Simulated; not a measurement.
# Si2SrPd2, a composed functional: a self-consistent calculation at fixed positions

Program: an electronic-structure code (development build), plane waves with its own PAW datasets. The cell matches entry 1538944 of the Crystallography Open Database, at 0.998 times its volume per atom.

## Input

Lengths are in Å, energies in eV and positions fractional. Keys for the starting density, mixing and convergence are left out.

```yaml
crystal:
  lattice:
    - [0.0, 4.307743, 0.0]
    - [4.307743, 0.0, 0.0]
    - [2.153871, 2.153871, -4.935414]
  atoms:
    - { symbol: Si, position: [0.375, 0.375, 0.25] }
    - { symbol: Si, position: [0.625, 0.625, 0.75] }
    - { symbol: Sr, position: [0.0, 0.0, 0.0] }
    - { symbol: Pd, position: [0.75, 0.25, 0.5] }
    - { symbol: Pd, position: [0.25, 0.75, 0.5] }
kpoints:
  mp_grid: { grid: [5, 5, 4], shift: [0.0, 0.0, 0.5] }
magnetization:
  spin_polarized: false
scf:
  occupations: { method: fermi_dirac }
  lower_state_search: "off"
hamiltonian:
  pseudopotentials: { kind: paw }
  xc: { exchange: rpbe, correlation: pbe }
basis:
  ecutwfc: 420
```

## Result

- Free energy: -18793.4734 eV per cell, -3758.6947 eV per atom (its zero depends on the PAW datasets)
- Energy extrapolated to zero smearing: -18793.4252 eV per cell
- Valence electrons: 54
- k-points at the start of the run: 30
- Spin: not polarised

Electrons near each atom are the smooth valence density's integral over a sphere (radii in Å: Si 1.40, Sr 1.40, Pd 1.40). The spheres may overlap, only waves up to 11 Å⁻¹ are summed, and the values aren't ionic charges.

| Atom | Electrons |
|---|---|
| Si 1 | 3.53 |
| Si 2 | 3.53 |
| Sr 3 | 8.11 |
| Pd 4 | 17.47 |
| Pd 5 | 17.47 |

Long-wave Fourier components of the smooth valence density, as its integral over the cell times exp(-iG·r), in electrons:

| h k l | d, Å | Re | Im |
|---|---|---|---|
| 0 0 1 | 4.935 | -23.2 | 0.00 |
| 0 1 1 | 3.948 | 3.39 | 0.00 |
| 1 0 1 | 3.948 | 3.39 | 0.00 |
| 0 1 0 | 3.948 | 3.39 | 0.00 |
| 1 0 0 | 3.948 | 3.39 | 0.00 |
| 1 1 1 | 3.046 | -16.7 | 0.00 |
| 1 -1 0 | 3.046 | -16.7 | 0.00 |
| 0 1 2 | 2.615 | 4.73 | 0.00 |
| 0 1 -1 | 2.615 | 4.73 | 0.00 |
| 1 0 2 | 2.615 | 4.73 | 0.00 |
| 1 0 -1 | 2.615 | 4.73 | 0.00 |
| 1 1 0 | 2.592 | 24.2 | 0.00 |
| 1 1 2 | 2.592 | 24.2 | 0.00 |
| 1 -1 1 | 2.592 | 24.2 | 0.00 |

This state isn't known to be the ground state.
